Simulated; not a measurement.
# K2Cl5RhZr, a composed functional: a self-consistent calculation at fixed positions

Program: an electronic-structure code (development build), plane waves with its own PAW datasets. The cell is a crystal's, with a point defect. It was generated, and needn't be a real material.

## Input

Lengths are in Å, energies in eV and positions fractional. Keys for the starting density, mixing and convergence are left out.

```yaml
crystal:
  lattice:
    - [0.099508, 4.866105, 4.850444]
    - [4.712154, 0.217406, 4.732545]
    - [4.869704, 4.905757, 0.059856]
  atoms:
    - { symbol: K, position: [0.245397, 0.271561, 0.246203] }
    - { symbol: K, position: [0.741566, 0.734749, 0.76749] }
    - { symbol: Cl, position: [0.7556, 0.217889, 0.24949] }
    - { symbol: Cl, position: [0.271882, 0.764757, 0.196911] }
    - { symbol: Cl, position: [0.247553, 0.759756, 0.766854] }
    - { symbol: Cl, position: [0.777036, 0.256303, 0.7543] }
    - { symbol: Cl, position: [0.239791, 0.233571, 0.749834] }
    - { symbol: Rh, position: [0.990189, 0.001028, 0.012401] }
    - { symbol: Zr, position: [0.50925, 0.503614, 0.49882] }
kpoints:
  mp_grid: { grid: [4, 4, 3], shift: [0.0, 0.0, 0.0] }
magnetization:
  spin_polarized: false
scf:
  occupations: { method: tetrahedron }
  lower_state_search: "off"
hamiltonian:
  pseudopotentials: { kind: paw }
  xc: { exchange: slater, correlation: lda }
total_charge: 2
basis:
  ecutwfc: 420
```

## Result

- Free energy: -18592.9320 eV per cell, -2065.8813 eV per atom (its zero depends on the PAW datasets)
- Valence electrons: 80
- k-points at the start of the run: 26
- Spin: not polarised

Electrons near each atom are the smooth valence density's integral over a sphere (radii in Å: K 1.40, Cl 1.28, Rh 1.40, Zr 1.40). The spheres may overlap, only waves up to 11 Å⁻¹ are summed, and the values aren't ionic charges.

| Atom | Electrons |
|---|---|
| K 1 | 7.77 |
| K 2 | 7.79 |
| Cl 3 | 6.32 |
| Cl 4 | 6.25 |
| Cl 5 | 6.24 |
| Cl 6 | 6.26 |
| Cl 7 | 6.24 |
| Rh 8 | 16.59 |
| Zr 9 | 9.74 |

Long-wave Fourier components of the smooth valence density, as its integral over the cell times exp(-iG·r), in electrons:

| h k l | d, Å | Re | Im |
|---|---|---|---|
| 1 1 1 | 5.639 | 11.1 | -5.59 |
| 0 0 1 | 5.547 | 8.95 | 4.86 |
| 1 0 0 | 5.485 | 6.03 | -4.39 |
| 0 1 0 | 5.306 | 6.07 | -5.45 |
| 1 0 1 | 4.769 | 14.1 | -0.94 |
| 1 1 0 | 4.759 | 24.3 | -2.59 |
| 0 1 1 | 4.736 | 13.8 | 0.81 |
| 1 1 2 | 3.456 | 17.9 | -2.05 |
| 2 1 1 | 3.434 | 25.7 | 0.76 |
| 1 0 -1 | 3.380 | 24.6 | -0.68 |
| 1 2 1 | 3.334 | 25.0 | -3.97 |
| 0 1 -1 | 3.307 | 24.9 | 3.26 |
| 1 -1 0 | 3.273 | 17.0 | 2.37 |
| 2 1 2 | 2.945 | 4.54 | -2.90 |

This state isn't known to be the ground state.
